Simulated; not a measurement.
# Cl6Sc2Cs2, PBE: a self-consistent calculation at fixed positions

Program: an electronic-structure code (development build), plane waves with its own PAW datasets. The cell is a slab in vacuum. It was generated, and needn't be a real material.

## Input

Lengths are in Å, energies in eV and positions fractional. Keys for the starting density, mixing and convergence are left out.

```yaml
crystal:
  lattice:
    - [7.511116, 0.0, 0.0]
    - [-3.755162, -6.505573, 0.0]
    - [0.0, 0.0, 13.322664]
  atoms:
    - { symbol: Cl, position: [0.846467, 0.165755, 0.059461] }
    - { symbol: Cl, position: [0.156844, 0.315883, 0.292433] }
    - { symbol: Cl, position: [0.329686, 0.158086, 0.060104] }
    - { symbol: Cl, position: [0.141909, 0.814664, 0.291594] }
    - { symbol: Cl, position: [0.856164, 0.695665, 0.058697] }
    - { symbol: Cl, position: [0.662786, 0.83011, 0.300545] }
    - { symbol: Sc, position: [0.004258, 0.011484, 0.404676] }
    - { symbol: Sc, position: [0.999077, 0.01522, 0.166947] }
    - { symbol: Cs, position: [0.678011, 0.325828, 0.28209] }
    - { symbol: Cs, position: [0.323281, 0.670372, 0.062548] }
kpoints:
  mp_grid: { grid: [3, 3, 1], shift: [0.0, 0.0, 0.0] }
magnetization:
  spin_polarized: false
scf:
  occupations: { method: fermi_dirac }
  lower_state_search: "off"
hamiltonian:
  pseudopotentials: { kind: paw }
  xc: pbe
basis:
  ecutwfc: 420
```

## Result

- Free energy: -22106.8398 eV per cell, -2210.6840 eV per atom (its zero depends on the PAW datasets)
- Energy extrapolated to zero smearing: -22106.6921 eV per cell
- Valence electrons: 82
- k-points at the start of the run: 5
- Spin: not polarised

Electrons near each atom are the smooth valence density's integral over a sphere (radii in Å: Cl 1.28, Sc 1.40, Cs 1.40). The spheres may overlap, only waves up to 11 Å⁻¹ are summed, and the values aren't ionic charges.

| Atom | Electrons |
|---|---|
| Cl 1 | 6.21 |
| Cl 2 | 6.25 |
| Cl 3 | 6.19 |
| Cl 4 | 6.20 |
| Cl 5 | 6.20 |
| Cl 6 | 6.20 |
| Sc 7 | 9.46 |
| Sc 8 | 9.48 |
| Cs 9 | 6.67 |
| Cs 10 | 6.67 |

Long-wave Fourier components of the smooth valence density, as the integral over the cell of the density times exp(-iG·r), in electrons:

| h k l | d, Å | Re | Im |
|---|---|---|---|
| 0 0 1 | 13.323 | 16.2 | -53.5 |
| 0 0 2 | 6.661 | -4.79 | -4.40 |
| 0 1 0 | 6.506 | 19.7 | -0.93 |
| 1 0 0 | 6.505 | 21.1 | -0.27 |
| 1 -1 0 | 6.505 | 17.8 | 1.38 |
| 0 1 1 | 5.846 | -3.30 | -12.5 |
| 0 1 -1 | 5.846 | -0.92 | 13.6 |
| 1 0 1 | 5.846 | -1.40 | -15.5 |
| 1 0 -1 | 5.846 | -2.38 | 13.3 |
| 1 -1 1 | 5.845 | -2.46 | -12.5 |
| 1 -1 -1 | 5.845 | -4.14 | 11.8 |
| 0 1 2 | 4.654 | -0.48 | 1.62 |
| 0 1 -2 | 4.654 | 0.47 | 0.90 |
| 1 0 2 | 4.654 | -2.02 | -1.07 |

This state isn't known to be the ground state.
